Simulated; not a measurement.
# Ir2Sn2, r2SCAN: a self-consistent calculation at fixed positions

Program: an electronic-structure code (development build), plane waves with its own PAW datasets. The cell matches entry 1538816 of the Crystallography Open Database, at 1.001 times its volume per atom.

## Input

Lengths are in Å, energies in eV and positions fractional. Keys for the starting density, mixing and convergence are left out.

```yaml
crystal:
  lattice:
    - [3.98118287, 0.0, 0.0]
    - [-1.99059144, 3.4478044, 0.0]
    - [0.0, 0.0, 5.63167326]
  atoms:
    - { symbol: Ir, position: [0.0, 0.0, 0.0] }
    - { symbol: Ir, position: [0.0, 0.0, 0.5] }
    - { symbol: Sn, position: [0.3333, 0.6667, 0.25] }
    - { symbol: Sn, position: [0.6666, 0.3333, 0.75] }
kpoints:
  mp_grid: { grid: [5, 5, 3], shift: [0.0, 0.0, 0.0] }
magnetization:
  spin_polarized: false
scf:
  occupations: { method: gaussian, width: 0.2276 }
  lower_state_search: "off"
hamiltonian:
  pseudopotentials: { kind: paw }
  xc: r2scan
basis:
  ecutwfc: 500
```

## Result

- Free energy: -35975.6755 eV per cell, -8993.9189 eV per atom (its zero depends on the PAW datasets)
- Energy extrapolated to zero smearing: -35975.6434 eV per cell
- Valence electrons: 62
- k-points at the start of the run: 18
- Spin: not polarised

Electrons near each atom are the smooth valence density's integral over a sphere (radii in Å: Ir 1.40, Sn 1.40). The spheres may overlap, only waves up to 11 Å⁻¹ are summed, and the values aren't ionic charges.

| Atom | Electrons |
|---|---|
| Ir 1 | 16.17 |
| Ir 2 | 16.17 |
| Sn 3 | 12.43 |
| Sn 4 | 12.43 |

Long-wave Fourier components of the smooth valence density, as its integral over the cell times exp(-iG·r), in electrons:

| h k l | d, Å | Re | Im |
|---|---|---|---|
| 1 0 0 | 3.448 | 13.5 | 0.00 |
| 1 -1 0 | 3.448 | 13.5 | 0.00 |
| 0 1 0 | 3.448 | 13.5 | 0.00 |
| 1 0 1 | 2.941 | -13.8 | 0.00 |
| 1 0 -1 | 2.941 | 13.8 | 0.00 |
| 1 -1 1 | 2.941 | 13.8 | 0.00 |
| 1 -1 -1 | 2.941 | -13.8 | 0.00 |
| 0 1 1 | 2.941 | 13.8 | 0.00 |
| 0 1 -1 | 2.941 | -13.8 | 0.00 |
| 0 0 2 | 2.816 | 3.36 | 0.00 |
| 1 0 2 | 2.181 | 19.1 | 0.00 |
| 1 0 -2 | 2.181 | 19.1 | 0.00 |
| 1 -1 2 | 2.181 | 19.1 | 0.00 |
| 1 -1 -2 | 2.181 | 19.1 | 0.00 |

This state isn't known to be the ground state.
